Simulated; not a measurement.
# Cu2C2O7Rb3Au, PBE: a self-consistent calculation at fixed positions

Program: an electronic-structure code (development build), plane waves with its own PAW datasets. The cell is a stack of two films. It was generated, and needn't be a real material.

## Input

Lengths are in Å, energies in eV and positions fractional. Keys for the starting density, mixing and convergence are left out.

```yaml
crystal:
  lattice:
    - [5.64129, 0.028065, 0.018068]
    - [0.025445, 5.408075, 0.035791]
    - [0.032009, 0.069933, 10.088789]
  atoms:
    - { symbol: Cu, position: [0.47783, 0.579409, 0.134718], spin: 1.0 }
    - { symbol: Cu, position: [0.988871, 0.106022, 0.128041], spin: 1.0 }
    - { symbol: C, position: [0.068617, 0.570005, 0.309119] }
    - { symbol: C, position: [0.576083, 0.070401, 0.306396] }
    - { symbol: O, position: [0.053809, 0.844545, 0.300474] }
    - { symbol: O, position: [0.309959, 0.940123, 0.045658] }
    - { symbol: O, position: [0.149625, 0.437572, 0.208131] }
    - { symbol: O, position: [0.536183, 0.799712, 0.296015] }
    - { symbol: O, position: [0.648154, 0.209428, 0.207677] }
    - { symbol: O, position: [0.799281, 0.722876, 0.047643] }
    - { symbol: Rb, position: [0.083442, 0.917317, 0.825378] }
    - { symbol: Rb, position: [0.091532, 0.431855, 0.537855] }
    - { symbol: Rb, position: [0.589211, 0.418066, 0.830645] }
    - { symbol: Au, position: [0.576247, 0.917832, 0.542751] }
    - { symbol: O, position: [0.090215, 0.423873, 0.816235] }
kpoints:
  mp_grid: { grid: [3, 4, 2], shift: [0.0, 0.5, 0.0] }
magnetization:
  spin_polarized: true
scf:
  occupations: { method: fermi_dirac }
hamiltonian:
  pseudopotentials: { kind: paw }
  xc: pbe
basis:
  ecutwfc: 420
```

## Result

- Free energy: -40659.5297 eV per cell, -2710.6353 eV per atom (its zero depends on the PAW datasets)
- Energy extrapolated to zero smearing: -40659.3641 eV per cell
- Valence electrons: 134
- k-points at the start of the run: 12
- Spin: collinear
- Total spin moment of the cell: about 3.6 μB

Electrons near each atom are the smooth valence density's integral over a sphere (radii in Å: Cu 1.40, C 1.06, O 0.95, Rb 1.40, Au 1.40). The spheres may overlap, only waves up to 11 Å⁻¹ are summed, and the values aren't ionic charges. The spin moments are the program's own, from other spheres that don't overlap.

| Atom | Electrons | Spin moment, μB |
|---|---|---|
| Cu 1 | 18.19 | 0.39 |
| Cu 2 | 18.08 | 0.35 |
| C 3 | 4.32 | 0.07 |
| C 4 | 4.30 | -0.06 |
| O 5 | 5.55 | 0.13 |
| O 6 | 5.34 | 0.80 |
| O 7 | 5.80 | 0.06 |
| O 8 | 5.59 | 0.10 |
| O 9 | 5.80 | -0.01 |
| O 10 | 5.31 | 0.84 |
| Rb 11 | 7.51 | 0.02 |
| Rb 12 | 7.52 | 0.02 |
| Rb 13 | 7.47 | 0.00 |
| Au 14 | 17.67 | -0.03 |
| O 15 | 5.39 | 0.74 |

Long-wave Fourier components of the smooth valence density, as its integral over the cell times exp(-iG·r), in electrons:

| h k l | d, Å | Re | Im |
|---|---|---|---|
| 0 0 1 | 10.088 | 17.9 | -33.3 |
| 1 0 0 | 5.641 | -4.09 | -0.64 |
| 0 1 0 | 5.407 | 6.73 | 10.3 |
| 0 0 2 | 5.044 | -7.97 | -31.0 |
| 1 0 1 | 4.937 | 10.4 | -2.46 |
| 1 0 -1 | 4.910 | 9.88 | -7.77 |
| 0 1 1 | 4.793 | -4.83 | -8.28 |
| 0 1 -1 | 4.739 | -12.3 | -2.75 |
| 1 1 0 | 3.922 | 5.97 | -9.09 |
| 1 -1 0 | 3.885 | 7.32 | 28.6 |
| 1 0 2 | 3.772 | -5.38 | 13.1 |
| 1 0 -2 | 3.748 | -11.8 | -2.30 |
| 0 1 2 | 3.714 | 10.1 | 4.67 |
| 1 1 1 | 3.674 | 31.9 | -29.9 |

This state isn't known to be the ground state.
